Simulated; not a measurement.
# Co2B2, PBE: a self-consistent calculation at fixed positions

Program: an electronic-structure code (development build), plane waves with its own PAW datasets. The cell is a known structure type with other elements put in, at an estimated volume. It was generated, and needn't be a real material.

## Input

Lengths are in Å, energies in eV and positions fractional. Keys for the starting density, mixing and convergence are left out.

```yaml
crystal:
  lattice:
    - [0.0, 2.177066, 2.177066]
    - [2.177066, 0.0, 2.177066]
    - [4.354132, 4.354132, 0.0]
  atoms:
    - { symbol: Co, position: [0.0, 0.0, 0.0], spin: 2.98, spin_axis: [0.0, 0.0, 1.0] }
    - { symbol: B, position: [0.25, 0.25, 0.125] }
    - { symbol: Co, position: [0.0, 0.0, 0.5], spin: 2.98, spin_axis: [0.86603, 0.0, 0.5] }
    - { symbol: B, position: [0.25, 0.25, 0.625] }
kpoints:
  mp_grid: { grid: [7, 7, 4], shift: [0.0, 0.0, 0.5] }
magnetization:
  noncollinear: true
  spin_orbit: false
scf:
  occupations: { method: fermi_dirac }
hamiltonian:
  pseudopotentials: { kind: paw }
  xc: pbe
basis:
  ecutwfc: 420
```

## Result

The moments were held by a constraint that the input above leaves out: spin_locking {"lock_directions": true}.

- Free energy: -10562.1109 eV per cell, -2640.5277 eV per atom (its zero depends on the PAW datasets)
- Energy extrapolated to zero smearing: -10562.1050 eV per cell
- Valence electrons: 40
- k-points at the start of the run: 56
- Spin: spinor wavefunctions, with every site's spin moment under 0.01 μB

Electrons near each atom are the smooth valence density's integral over a sphere (radii in Å: Co 1.39, B 1.15). The spheres may overlap, only waves up to 11 Å⁻¹ are summed, and the values aren't ionic charges.

| Atom | Electrons |
|---|---|
| Co 1 | 17.40 |
| B 2 | 3.31 |
| Co 3 | 17.40 |
| B 4 | 3.31 |

Long-wave Fourier components of the smooth valence density, as the integral over the cell of the density times exp(-iG·r), in electrons:

| h k l | d, Å | Re | Im |
|---|---|---|---|
| 0 0 2 | 2.514 | 22.7 | -2.02 |
| 0 1 0 | 2.514 | 22.7 | -2.02 |
| 1 0 0 | 2.514 | 22.7 | -2.02 |
| 1 1 2 | 2.514 | 22.7 | 2.02 |
| 0 1 2 | 2.177 | 19.2 | 0.00 |
| 1 0 2 | 2.177 | 19.2 | 0.00 |
| 1 1 0 | 2.177 | 19.2 | 0.00 |
| 0 1 -2 | 1.539 | 14.8 | 0.00 |
| 1 0 -2 | 1.539 | 14.8 | 0.00 |
| 1 1 4 | 1.539 | 14.8 | 0.00 |
| 1 2 2 | 1.539 | 14.8 | 0.00 |
| 1 -1 0 | 1.539 | 14.8 | 0.00 |
| 2 1 2 | 1.539 | 14.8 | 0.00 |
| 1 1 -2 | 1.313 | 11.7 | 0.15 |
